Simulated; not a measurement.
# GaSn7O16, PBE +U: a self-consistent calculation at fixed positions

Program: an electronic-structure code (development build), plane waves with its own PAW datasets. The cell is a crystal's, with a point defect. It was generated, and needn't be a real material.

## Input

Lengths are in Å, energies in eV and positions fractional. Keys for the starting density, mixing and convergence are left out.

```yaml
crystal:
  lattice:
    - [4.76544325, 4.76544325, 0.0]
    - [-4.76544325, 4.76544325, 0.0]
    - [0.0, 0.0, 6.29038509]
  atoms:
    - { symbol: Ga, position: [0.0, 0.0, 0.0] }
    - { symbol: Sn, position: [0.0, 0.0, 0.5] }
    - { symbol: Sn, position: [0.5, 0.5, 0.0] }
    - { symbol: Sn, position: [0.5, 0.5, 0.5] }
    - { symbol: Sn, position: [0.5, 0.0, 0.25] }
    - { symbol: Sn, position: [0.5, 0.0, 0.75] }
    - { symbol: Sn, position: [0.0, 0.5, 0.25] }
    - { symbol: Sn, position: [0.0, 0.5, 0.75] }
    - { symbol: O, position: [0.314264512, 0.0, 0.0], spin: 1.0 }
    - { symbol: O, position: [0.304, 0.0, 0.5] }
    - { symbol: O, position: [0.804, 0.5, 0.0] }
    - { symbol: O, position: [0.804, 0.5, 0.5] }
    - { symbol: O, position: [0.685735488, 0.0, 0.0] }
    - { symbol: O, position: [0.696, 0.0, 0.5] }
    - { symbol: O, position: [0.196, 0.5, 0.0] }
    - { symbol: O, position: [0.196, 0.5, 0.5] }
    - { symbol: O, position: [0.5, 0.696, 0.25] }
    - { symbol: O, position: [0.5, 0.696, 0.75] }
    - { symbol: O, position: [0.0, 0.202601856, 0.258420734] }
    - { symbol: O, position: [0.0, 0.202601856, 0.741579266] }
    - { symbol: O, position: [0.5, 0.304, 0.25] }
    - { symbol: O, position: [0.5, 0.304, 0.75] }
    - { symbol: O, position: [0.0, 0.797398144, 0.258420734] }
    - { symbol: O, position: [0.0, 0.797398144, 0.741579266] }
kpoints:
  mp_grid: { grid: [3, 3, 3], shift: [0.5, 0.5, 0.0] }
magnetization:
  spin_polarized: true
scf:
  occupations: { method: fermi_dirac }
hamiltonian:
  pseudopotentials: { kind: paw }
  xc: pbe
  hubbard:
    projectors: all-electron-ortho-atomic
    sites: [{ species: O, l: p, u_eff: 7.95 }]
basis:
  ecutwfc: 420
```

## Result

- Free energy: -54982.7485 eV per cell, -2290.9479 eV per atom (its zero depends on the PAW datasets)
- Energy extrapolated to zero smearing: -54982.7485 eV per cell
- Valence electrons: 207
- k-points at the start of the run: 8
- Spin: collinear

Electrons near each atom are the smooth valence density's integral over a sphere (radii in Å: Ga 1.40, Sn 1.40, O 0.95). The spheres may overlap, only waves up to 11 Å⁻¹ are summed, and the values aren't ionic charges. The spin moments are the program's own, from other spheres that don't overlap.

| Atom | Electrons | Spin moment, μB |
|---|---|---|
| Ga 1 | 11.90 | 0.00 |
| Sn 2 | 12.66 | 0.00 |
| Sn 3 | 12.64 | 0.00 |
| Sn 4 | 12.61 | 0.00 |
| Sn 5 | 12.74 | 0.00 |
| Sn 6 | 12.74 | 0.00 |
| Sn 7 | 12.73 | 0.00 |
| Sn 8 | 12.73 | 0.00 |
| O 9 | 5.60 | 0.81 |
| O 10 | 5.88 | 0.00 |
| O 11 | 5.89 | 0.00 |
| O 12 | 5.89 | 0.00 |
| O 13 | 5.86 | 0.00 |
| O 14 | 5.89 | 0.00 |
| O 15 | 5.89 | 0.00 |
| O 16 | 5.89 | 0.00 |
| O 17 | 5.89 | 0.01 |
| O 18 | 5.89 | 0.01 |
| O 19 | 5.85 | 0.00 |
| O 20 | 5.85 | 0.00 |
| O 21 | 5.89 | 0.01 |
| O 22 | 5.89 | 0.01 |
| O 23 | 5.85 | 0.00 |
| O 24 | 5.85 | 0.00 |

Long-wave Fourier components of the smooth valence density, as its integral over the cell times exp(-iG·r), in electrons:

| h k l | d, Å | Re | Im |
|---|---|---|---|
| 0 1 0 | 6.739 | -1.53 | 0.00 |
| 1 0 0 | 6.739 | -0.79 | 0.30 |
| 0 0 1 | 6.290 | -1.81 | 0.00 |
| 1 1 0 | 4.765 | -1.34 | 0.33 |
| 1 -1 0 | 4.765 | -1.34 | 0.33 |
| 0 1 1 | 4.598 | -0.51 | 0.00 |
| 0 1 -1 | 4.598 | -0.51 | 0.00 |
| 1 0 1 | 4.598 | -1.56 | 0.38 |
| 1 0 -1 | 4.598 | -1.56 | 0.38 |
| 1 1 1 | 3.799 | -0.37 | 0.30 |
| 1 1 -1 | 3.799 | -0.37 | 0.30 |
| 1 -1 1 | 3.799 | -0.37 | 0.30 |
| 1 -1 -1 | 3.799 | -0.37 | 0.30 |
| 0 2 0 | 3.370 | 77.5 | 0.00 |

A later search on this cell and these settings reached a lower state, so the state above isn't the ground state.
